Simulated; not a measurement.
# Sr2S2Cu2F2, PBE: a self-consistent calculation at fixed positions

Program: an electronic-structure code (development build), plane waves with its own PAW datasets. The cell is strained, with displaced atoms. It was generated, and needn't be a real material.

## Input

Lengths are in Å, energies in eV and positions fractional. Keys for the starting density, mixing and convergence are left out.

```yaml
crystal:
  lattice:
    - [4.034327, -0.005899, 0.018201]
    - [-0.005899, 4.009608, -0.00261]
    - [0.039838, -0.005712, 8.840571]
  atoms:
    - { symbol: Sr, position: [0.261095, 0.248842, 0.171132] }
    - { symbol: Sr, position: [0.750425, 0.739162, 0.826689] }
    - { symbol: S, position: [0.258318, 0.252918, 0.668015] }
    - { symbol: S, position: [0.75422, 0.748172, 0.328416] }
    - { symbol: Cu, position: [0.251733, 0.75759, 0.994878], spin: 1, spin_axis: [0.00451, -0.00065, 0.99999] }
    - { symbol: Cu, position: [0.761766, 0.247475, 0.001204], spin: -1, spin_axis: [0.00451, -0.00065, 0.99999] }
    - { symbol: F, position: [0.253611, 0.743044, 0.500038] }
    - { symbol: F, position: [0.750306, 0.266184, 0.503128] }
kpoints:
  mp_grid: { grid: [5, 5, 2], shift: [0.0, 0.5, 0.0] }
magnetization:
  noncollinear: true
  spin_orbit: false
scf:
  occupations: { method: cold, width: 0.0379 }
hamiltonian:
  pseudopotentials: { kind: paw }
  xc: pbe
basis:
  ecutwfc: 420
```

## Result

- Free energy: -23752.2256 eV per cell, -2969.0282 eV per atom (its zero depends on the PAW datasets)
- Energy extrapolated to zero smearing: -23752.2255 eV per cell
- Valence electrons: 84
- k-points at the start of the run: 26
- Spin: spinor wavefunctions
- Total spin moment of the cell: about (0.0, 0.0, 3.9) μB

Electrons near each atom are the smooth valence density's integral over a sphere (radii in Å: Sr 1.40, S 1.32, Cu 1.40, F 0.96). The spheres may overlap, only waves up to 11 Å⁻¹ are summed, and the values aren't ionic charges. The spin moments are the program's own, under a smooth weight round each atom that overlaps its neighbours', so an atom can show some of a neighbour's spin and they needn't add up to the total.

| Atom | Electrons | Spin moment (x, y, z), μB |
|---|---|---|
| Sr 1 | 8.35 | 0.00, 0.00, 0.06 |
| Sr 2 | 8.36 | 0.00, 0.00, 0.06 |
| S 3 | 4.90 | 0.00, 0.00, 0.84 |
| S 4 | 4.91 | 0.00, 0.00, 0.80 |
| Cu 5 | 18.64 | 0.00, 0.00, 0.13 |
| Cu 6 | 18.64 | 0.00, 0.00, 0.13 |
| F 7 | 6.53 | 0.00, 0.00, 0.48 |
| F 8 | 6.53 | 0.00, 0.00, 0.48 |

Long-wave Fourier components of the smooth valence density, as the integral over the cell of the density times exp(-iG·r), in electrons:

| h k l | d, Å | Re | Im |
|---|---|---|---|
| 0 0 1 | 8.840 | 26.1 | 0.58 |
| 0 0 2 | 4.420 | 34.1 | 0.39 |
| 1 0 0 | 4.034 | 0.39 | -0.01 |
| 0 1 0 | 4.010 | -0.34 | 0.01 |
| 1 0 1 | 3.683 | -2.57 | 0.07 |
| 1 0 -1 | 3.658 | 4.49 | -0.15 |
| 0 1 -1 | 3.653 | 6.28 | 0.33 |
| 0 1 1 | 3.650 | -2.80 | -0.46 |
| 1 0 2 | 2.993 | -9.45 | 0.19 |
| 0 1 -2 | 2.972 | 13.4 | -0.01 |
| 0 1 2 | 2.968 | -12.7 | -0.41 |
| 1 0 -2 | 2.966 | 11.3 | -0.63 |
| 0 0 3 | 2.947 | 13.9 | 1.38 |
| 1 -1 0 | 2.848 | -25.7 | -0.23 |

This state isn't known to be the ground state.
